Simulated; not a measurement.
# NbCrF6, PBE: a self-consistent calculation at fixed positions

Program: an electronic-structure code (development build), plane waves with its own PAW datasets. The cell is a slab in vacuum. It was generated, and needn't be a real material.

## Input

Lengths are in Å, energies in eV and positions fractional. Keys for the starting density, mixing and convergence are left out.

```yaml
crystal:
  lattice:
    - [5.761925, 0.0, 0.0]
    - [-0.449471, 5.766672, 0.0]
    - [0.0, 0.0, 14.531787]
  atoms:
    - { symbol: Nb, position: [0.612407, 0.652966, 0.204071] }
    - { symbol: Cr, position: [0.115652, 0.150946, 0.20714] }
    - { symbol: F, position: [0.124465, 0.117765, 0.0733] }
    - { symbol: F, position: [0.877296, 0.8631, 0.210447] }
    - { symbol: F, position: [0.600254, 0.636798, 0.064186] }
    - { symbol: F, position: [0.392527, 0.417098, 0.202703] }
    - { symbol: F, position: [0.367845, 0.85504, 0.20316] }
    - { symbol: F, position: [0.834789, 0.441885, 0.216051] }
kpoints:
  mp_grid: { grid: [3, 3, 1], shift: [0.5, 0.0, 0.0] }
magnetization:
  spin_polarized: false
scf:
  occupations: { method: fermi_dirac }
  lower_state_search: "off"
hamiltonian:
  pseudopotentials: { kind: paw }
  xc: pbe
basis:
  ecutwfc: 420
```

## Result

- Free energy: -12778.3992 eV per cell, -1597.2999 eV per atom (its zero depends on the PAW datasets)
- Energy extrapolated to zero smearing: -12778.1877 eV per cell
- Valence electrons: 69
- k-points at the start of the run: 5
- Spin: not polarised

Electrons near each atom are the smooth valence density's integral over a sphere (radii in Å: Nb 1.40, Cr 1.40, F 0.96). The spheres may overlap, only waves up to 11 Å⁻¹ are summed, and the values aren't ionic charges.

| Atom | Electrons |
|---|---|
| Nb 1 | 12.47 |
| Cr 2 | 13.02 |
| F 3 | 6.60 |
| F 4 | 6.77 |
| F 5 | 6.61 |
| F 6 | 6.82 |
| F 7 | 6.73 |
| F 8 | 6.77 |

Long-wave Fourier components of the smooth valence density, as its integral over the cell times exp(-iG·r), in electrons:

| h k l | d, Å | Re | Im |
|---|---|---|---|
| 0 0 1 | 14.532 | 27.4 | -57.5 |
| 0 0 2 | 7.266 | -34.4 | -36.6 |
| 0 1 0 | 5.767 | -1.68 | 3.66 |
| 1 0 0 | 5.745 | -0.84 | -0.96 |
| 0 1 1 | 5.360 | 2.77 | 3.25 |
| 0 1 -1 | 5.360 | -2.90 | -0.08 |
| 1 0 1 | 5.342 | -1.98 | -1.22 |
| 1 0 -1 | 5.342 | -0.74 | -1.15 |
| 0 0 3 | 4.844 | -30.1 | 19.7 |
| 0 1 2 | 4.517 | 3.56 | -1.32 |
| 0 1 -2 | 4.517 | 0.01 | -1.51 |
| 1 0 2 | 4.506 | -3.44 | 0.84 |
| 1 0 -2 | 4.506 | 0.47 | -1.52 |
| 1 -1 0 | 4.238 | 32.7 | 2.74 |

This state isn't known to be the ground state.
